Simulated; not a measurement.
# In2Cs2, r2SCAN: a self-consistent calculation at fixed positions

Program: an electronic-structure code (development build), plane waves with its own PAW datasets. The cell is a known structure type with other elements put in, at an estimated volume. It was generated, and needn't be a real material.

## Input

Lengths are in Å, energies in eV and positions fractional. Keys for the starting density, mixing and convergence are left out.

```yaml
crystal:
  lattice:
    - [0.0, 4.243387, 4.243387]
    - [4.243387, 0.0, 4.243387]
    - [4.243387, 4.243387, 0.0]
  atoms:
    - { symbol: In, position: [0.0, 0.0, 0.0] }
    - { symbol: In, position: [0.25, 0.25, 0.25] }
    - { symbol: Cs, position: [0.5, 0.5, 0.5] }
    - { symbol: Cs, position: [0.75, 0.75, 0.75] }
kpoints:
  mp_grid: { grid: [4, 4, 4], shift: [0.0, 0.0, 0.0] }
magnetization:
  spin_polarized: false
scf:
  occupations: { method: fermi_dirac }
  lower_state_search: "off"
hamiltonian:
  pseudopotentials: { kind: paw }
  xc: r2scan
basis:
  ecutwfc: 500
```

## Result

- Free energy: -22595.7952 eV per cell, -5648.9488 eV per atom (its zero depends on the PAW datasets)
- Energy extrapolated to zero smearing: -22595.7758 eV per cell
- Valence electrons: 44
- k-points at the start of the run: 8
- Spin: not polarised

Electrons near each atom are the smooth valence density's integral over a sphere (radii in Å: In 1.40, Cs 1.40). The spheres may overlap, only waves up to 11 Å⁻¹ are summed, and the values aren't ionic charges.

| Atom | Electrons |
|---|---|
| In 1 | 11.34 |
| In 2 | 11.34 |
| Cs 3 | 6.72 |
| Cs 4 | 6.72 |

Long-wave Fourier components of the smooth valence density, as its integral over the cell times exp(-iG·r), in electrons:

| h k l | d, Å | Re | Im |
|---|---|---|---|
| 0 0 1 | 4.900 | 4.75 | -4.75 |
| 0 1 0 | 4.900 | 4.75 | -4.75 |
| 1 0 0 | 4.900 | 4.75 | -4.75 |
| 1 1 1 | 4.900 | 4.75 | 4.75 |
| 0 1 -1 | 3.001 | 20.9 | 0.00 |
| 1 0 -1 | 3.001 | 20.9 | 0.00 |
| 1 1 2 | 3.001 | 20.9 | 0.00 |
| 1 2 1 | 3.001 | 20.9 | 0.00 |
| 1 -1 0 | 3.001 | 20.9 | 0.00 |
| 2 1 1 | 3.001 | 20.9 | 0.00 |
| 0 1 2 | 2.559 | 4.38 | 4.38 |
| 0 2 1 | 2.559 | 4.38 | 4.38 |
| 1 0 2 | 2.559 | 4.38 | 4.38 |
| 1 1 -1 | 2.559 | 4.38 | -4.38 |

This state isn't known to be the ground state.
